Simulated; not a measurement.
# Tm8Hg8, PBE: a self-consistent calculation at fixed positions

Program: an electronic-structure code (development build), plane waves with its own PAW datasets. The cell is strained, with displaced atoms. It was generated, and needn't be a real material.

## Input

Lengths are in Å, energies in eV and positions fractional. Keys for the starting density, mixing and convergence are left out.

```yaml
crystal:
  lattice:
    - [7.423478, 3.742034, 0.034035]
    - [0.089626, 7.304816, -0.167287]
    - [0.117678, -0.167287, 7.167544]
  atoms:
    - { symbol: Tm, position: [0.250743, 0.121153, 0.249005] }
    - { symbol: Tm, position: [0.254756, 0.122402, 0.755177] }
    - { symbol: Tm, position: [0.24819, 0.62415, 0.238802] }
    - { symbol: Tm, position: [0.250328, 0.620232, 0.751106] }
    - { symbol: Tm, position: [0.740719, 0.379762, 0.252663] }
    - { symbol: Tm, position: [0.73592, 0.379603, 0.754194] }
    - { symbol: Tm, position: [0.749253, 0.888408, 0.253826] }
    - { symbol: Tm, position: [0.753052, 0.859603, 0.754821] }
    - { symbol: Hg, position: [0.00748, 0.993863, 0.997389] }
    - { symbol: Hg, position: [0.990717, 0.006645, 0.498874] }
    - { symbol: Hg, position: [0.995579, 0.507389, 0.007305] }
    - { symbol: Hg, position: [0.001451, 0.501141, 0.505824] }
    - { symbol: Hg, position: [0.499253, 0.25061, 0.00014] }
    - { symbol: Hg, position: [0.505098, 0.251422, 0.492343] }
    - { symbol: Hg, position: [0.49329, 0.748475, 0.000804] }
    - { symbol: Hg, position: [0.493557, 0.750798, 0.498635] }
kpoints:
  mp_grid: { grid: [3, 3, 3], shift: [0.0, 0.5, 0.5] }
magnetization:
  spin_polarized: false
scf:
  occupations: { method: fermi_dirac }
  lower_state_search: "off"
hamiltonian:
  pseudopotentials: { kind: paw }
  xc: pbe
basis:
  ecutwfc: 420
```

## Result

- Free energy: -213807.3667 eV per cell, -13362.9604 eV per atom (its zero depends on the PAW datasets)
- Energy extrapolated to zero smearing: -213805.9084 eV per cell
- Valence electrons: 344
- k-points at the start of the run: 14
- Spin: not polarised

Electrons near each atom are the smooth valence density's integral over a sphere (radii in Å: Tm 1.40, Hg 1.40). The spheres may overlap, only waves up to 11 Å⁻¹ are summed, and the values aren't ionic charges.

| Atom | Electrons |
|---|---|
| Tm 1 | 20.91 |
| Tm 2 | 20.90 |
| Tm 3 | 20.93 |
| Tm 4 | 20.92 |
| Tm 5 | 20.91 |
| Tm 6 | 20.91 |
| Tm 7 | 20.92 |
| Tm 8 | 20.91 |
| Hg 9 | 18.74 |
| Hg 10 | 18.72 |
| Hg 11 | 18.74 |
| Hg 12 | 18.72 |
| Hg 13 | 18.76 |
| Hg 14 | 18.73 |
| Hg 15 | 18.76 |
| Hg 16 | 18.74 |

Long-wave Fourier components of the smooth valence density, as the integral over the cell of the density times exp(-iG·r), in electrons:

| h k l | d, Å | Re | Im |
|---|---|---|---|
| 1 0 0 | 7.374 | -3.36 | -0.58 |
| 0 0 1 | 7.159 | 2.80 | -1.11 |
| 1 1 0 | 6.608 | 3.11 | 2.64 |
| 0 1 0 | 6.475 | -1.40 | 1.92 |
| 1 0 1 | 5.224 | 0.10 | -3.63 |
| 1 0 -1 | 5.053 | -0.20 | -3.94 |
| 0 1 -1 | 4.942 | 1.84 | 5.19 |
| 1 1 -1 | 4.924 | -1.57 | 2.20 |
| 1 1 1 | 4.790 | 1.74 | -1.92 |
| 0 1 1 | 4.673 | -3.35 | -0.14 |
| 2 1 0 | 4.126 | -6.03 | 4.67 |
| 1 -1 0 | 4.030 | 0.84 | -4.51 |
| 2 0 0 | 3.687 | -23.9 | -1.26 |
| 1 2 0 | 3.649 | -23.6 | -3.55 |

This state isn't known to be the ground state. Spin polarisation was switched off, and a magnetic state may lie much lower.
